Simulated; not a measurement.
# Na2Ge2Al2, PBE: a self-consistent calculation at fixed positions

Program: an electronic-structure code (development build), plane waves with its own PAW datasets. The cell matches entry 7221266 of the Crystallography Open Database, at 1.050 times its volume per atom.

## Input

Lengths are in Å, energies in eV and positions fractional. Keys for the starting density, mixing and convergence are left out.

```yaml
crystal:
  lattice:
    - [4.231855, 0.0, 0.0]
    - [0.0, 4.231855, 0.0]
    - [0.0, 0.0, 7.548028]
  atoms:
    - { symbol: Na, position: [0.25, 0.25, 0.618] }
    - { symbol: Na, position: [0.75, 0.75, 0.382] }
    - { symbol: Ge, position: [0.25, 0.25, 0.217] }
    - { symbol: Ge, position: [0.75, 0.75, 0.783] }
    - { symbol: Al, position: [0.75, 0.25, 0.0] }
    - { symbol: Al, position: [0.25, 0.75, 0.0] }
kpoints:
  mp_grid: { grid: [4, 4, 3], shift: [0.0, 0.0, 0.0] }
magnetization:
  spin_polarized: false
scf:
  occupations: { method: fermi_dirac, width: 0.037 }
  lower_state_search: "off"
hamiltonian:
  pseudopotentials: { kind: paw }
  xc: pbe
basis:
  ecutwfc: 420
```

## Result

- Free energy: -12638.7203 eV per cell, -2106.4534 eV per atom (its zero depends on the PAW datasets)
- Energy extrapolated to zero smearing: -12638.7143 eV per cell
- Valence electrons: 52
- k-points at the start of the run: 12
- Spin: not polarised

Electrons near each atom are the smooth valence density's integral over a sphere (radii in Å: Na 1.40, Ge 1.40, Al 1.40). The spheres may overlap, only waves up to 11 Å⁻¹ are summed, and the values aren't ionic charges.

| Atom | Electrons |
|---|---|
| Na 1 | 8.23 |
| Na 2 | 8.23 |
| Ge 3 | 12.95 |
| Ge 4 | 12.95 |
| Al 5 | 2.02 |
| Al 6 | 2.02 |

Long-wave Fourier components of the smooth valence density, as its integral over the cell times exp(-iG·r), in electrons:

| h k l | d, Å | Re | Im |
|---|---|---|---|
| 0 0 1 | 7.548 | -2.29 | 0.00 |
| 0 0 2 | 3.774 | -16.8 | 0.00 |
| 0 1 1 | 3.691 | -11.6 | 0.00 |
| 0 1 -1 | 3.691 | 11.6 | 0.00 |
| 1 0 1 | 3.691 | -11.6 | 0.00 |
| 1 0 -1 | 3.691 | 11.6 | 0.00 |
| 1 1 0 | 2.992 | -31.7 | 0.00 |
| 1 -1 0 | 2.992 | 31.7 | 0.00 |
| 0 1 2 | 2.817 | -20.4 | 0.00 |
| 0 1 -2 | 2.817 | 20.4 | 0.00 |
| 1 0 2 | 2.817 | -20.4 | 0.00 |
| 1 0 -2 | 2.817 | 20.4 | 0.00 |
| 1 1 1 | 2.782 | 6.35 | 0.00 |
| 1 1 -1 | 2.782 | 6.35 | 0.00 |

This state isn't known to be the ground state.
